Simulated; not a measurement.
# Ga2SiMn3Ho3, a composed functional: a self-consistent calculation at fixed positions

Program: an electronic-structure code (development build), plane waves with its own PAW datasets. The cell is a slab in vacuum. It was generated, and needn't be a real material.

## Input

Lengths are in Å, energies in eV and positions fractional. Keys for the starting density, mixing and convergence are left out.

```yaml
crystal:
  lattice:
    - [4.245692, 0.0, 0.0]
    - [-0.079805, 6.858388, 0.0]
    - [0.0, 0.0, 21.62173752]
  atoms:
    - { symbol: Ga, position: [0.016528, 0.448442, 0.4201149] }
    - { symbol: Ga, position: [0.999059, 0.944822, 0.51061331] }
    - { symbol: Si, position: [0.486068, 0.4478, 0.60619243] }
    - { symbol: Mn, position: [0.987494, 0.567799, 0.53938132] }
    - { symbol: Mn, position: [0.962152, 0.21095, 0.60019052] }
    - { symbol: Mn, position: [0.006974, 0.058817, 0.39312289] }
    - { symbol: Ho, position: [0.537903, 0.72272, 0.4441267] }
    - { symbol: Ho, position: [0.486445, 0.882633, 0.60687711] }
    - { symbol: Ho, position: [0.47757, 0.240105, 0.48544296] }
kpoints:
  mp_grid: { grid: [4, 3, 1], shift: [0.5, 0.0, 0.0] }
magnetization:
  spin_polarized: false
scf:
  occupations: { method: fermi_dirac }
  lower_state_search: "off"
hamiltonian:
  pseudopotentials: { kind: paw }
  xc: { exchange: rpw86, correlation: pbe }
efield:
  axis: 3
  dipole_correction: true
  amplitude: 0.215
basis:
  ecutwfc: 420
```

## Result

- Free energy: -54188.2195 eV per cell, -6020.9133 eV per atom (its zero depends on the PAW datasets)
- Energy extrapolated to zero smearing: -54187.0098 eV per cell
- Valence electrons: 138
- k-points at the start of the run: 6
- Spin: not polarised

Electrons near each atom are the smooth valence density's integral over a sphere (radii in Å: Ga 1.40, Si 1.40, Mn 1.40, Ho 1.40). The spheres may overlap, only waves up to 11 Å⁻¹ are summed, and the values aren't ionic charges.

| Atom | Electrons |
|---|---|
| Ga 1 | 12.03 |
| Ga 2 | 12.22 |
| Si 3 | 3.10 |
| Mn 4 | 14.27 |
| Mn 5 | 14.20 |
| Mn 6 | 14.05 |
| Ho 7 | 18.97 |
| Ho 8 | 18.92 |
| Ho 9 | 18.99 |

Long-wave Fourier components of the smooth valence density, as its integral over the cell times exp(-iG·r), in electrons:

| h k l | d, Å | Re | Im |
|---|---|---|---|
| 0 0 1 | 21.622 | -122 | 4.04 |
| 0 0 2 | 10.811 | 80.3 | -4.09 |
| 0 0 3 | 7.207 | -31.0 | -1.04 |
| 0 1 0 | 6.858 | 12.3 | -1.17 |
| 0 1 1 | 6.537 | -9.76 | 5.56 |
| 0 1 -1 | 6.537 | -7.29 | -4.08 |
| 0 1 2 | 5.791 | 0.64 | -7.88 |
| 0 1 -2 | 5.791 | -2.03 | 8.20 |
| 0 0 4 | 5.405 | -7.78 | 9.12 |
| 0 1 3 | 4.968 | 9.99 | 7.93 |
| 0 1 -3 | 4.968 | 9.87 | -9.08 |
| 0 0 5 | 4.324 | 25.5 | -16.0 |
| 1 0 0 | 4.245 | 7.25 | 2.30 |
| 0 1 4 | 4.245 | -15.7 | -6.33 |

This state isn't known to be the ground state.
